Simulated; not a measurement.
# N2Cr4O8, PBE +U: a self-consistent calculation at fixed positions

Program: an electronic-structure code (development build), plane waves with its own PAW datasets. The cell is a known structure type with other elements put in, at an estimated volume. It was generated, and needn't be a real material.

## Input

Lengths are in Å, energies in eV and positions fractional. Keys for the starting density, mixing and convergence are left out.

```yaml
crystal:
  lattice:
    - [0.0, 4.0811047, 4.0811047]
    - [4.0811047, 0.0, 4.0811047]
    - [4.0811047, 4.0811047, 0.0]
  atoms:
    - { symbol: "N", position: [0.125, 0.125, 0.125] }
    - { symbol: "N", position: [0.875, 0.875, 0.875] }
    - { symbol: Cr, position: [0.5, 0.5, 0.5], spin: 3.0 }
    - { symbol: Cr, position: [0.0, 0.5, 0.5], spin: 3.0 }
    - { symbol: Cr, position: [0.5, 0.5, 0.0], spin: 3.0 }
    - { symbol: Cr, position: [0.5, 0.0, 0.5], spin: -3.0 }
    - { symbol: O, position: [0.2615, 0.2615, 0.2615] }
    - { symbol: O, position: [0.2845, 0.7385, 0.7385] }
    - { symbol: O, position: [0.2615, 0.2615, 0.7155] }
    - { symbol: O, position: [0.7385, 0.2845, 0.7385] }
    - { symbol: O, position: [0.7155, 0.2615, 0.2615] }
    - { symbol: O, position: [0.7385, 0.7385, 0.7385] }
    - { symbol: O, position: [0.2615, 0.7155, 0.2615] }
    - { symbol: O, position: [0.7385, 0.7385, 0.2845] }
kpoints:
  mp_grid: { grid: [4, 4, 4], shift: [0.0, 0.0, 0.0] }
magnetization:
  spin_polarized: true
scf:
  occupations: { method: fermi_dirac }
hamiltonian:
  pseudopotentials: { kind: paw }
  xc: pbe
  hubbard:
    projectors: all-electron-ortho-atomic
    sites: [{ species: Cr, l: d, u_eff: 3.96 }]
total_charge: 1
basis:
  ecutwfc: 420
```

## Result

- Free energy: -18807.5206 eV per cell, -1343.3943 eV per atom (its zero depends on the PAW datasets)
- Energy extrapolated to zero smearing: -18807.4710 eV per cell
- Valence electrons: 113
- k-points at the start of the run: 13
- Spin: collinear
- Total spin moment of the cell: about 5.1 μB

Electrons near each atom are the smooth valence density's integral over a sphere (radii in Å: N 1.02, Cr 1.40, O 0.95). The spheres may overlap, only waves up to 11 Å⁻¹ are summed, and the values aren't ionic charges. The spin moments are the program's own, from other spheres that don't overlap.

| Atom | Electrons | Spin moment, μB |
|---|---|---|
| N 1 | 4.06 | -0.21 |
| N 2 | 4.06 | -0.21 |
| Cr 3 | 14.35 | 2.33 |
| Cr 4 | 14.35 | 2.33 |
| Cr 5 | 14.35 | 2.33 |
| Cr 6 | 14.35 | -2.32 |
| O 7 | 5.67 | 0.00 |
| O 8 | 5.67 | 0.00 |
| O 9 | 5.67 | 0.00 |
| O 10 | 5.67 | -0.06 |
| O 11 | 5.67 | 0.00 |
| O 12 | 5.67 | 0.00 |
| O 13 | 5.67 | -0.06 |
| O 14 | 5.67 | 0.00 |

Long-wave Fourier components of the smooth valence density, as its integral over the cell times exp(-iG·r), in electrons:

| h k l | d, Å | Re | Im |
|---|---|---|---|
| 0 0 1 | 4.713 | -21.8 | 0.00 |
| 0 1 0 | 4.713 | -21.9 | 0.00 |
| 1 0 0 | 4.713 | -21.8 | 0.00 |
| 1 1 1 | 4.713 | 21.8 | 0.00 |
| 0 1 -1 | 2.886 | 6.53 | 0.00 |
| 1 0 -1 | 2.886 | 6.56 | 0.00 |
| 1 1 2 | 2.886 | -6.56 | 0.00 |
| 1 2 1 | 2.886 | -6.53 | 0.00 |
| 1 -1 0 | 2.886 | 6.53 | 0.00 |
| 2 1 1 | 2.886 | -6.56 | 0.00 |
| 0 1 2 | 2.461 | -18.5 | 0.00 |
| 0 2 1 | 2.461 | -18.4 | 0.00 |
| 1 0 2 | 2.461 | -18.4 | 0.00 |
| 1 1 -1 | 2.461 | 18.4 | 0.00 |

This state isn't known to be the ground state.
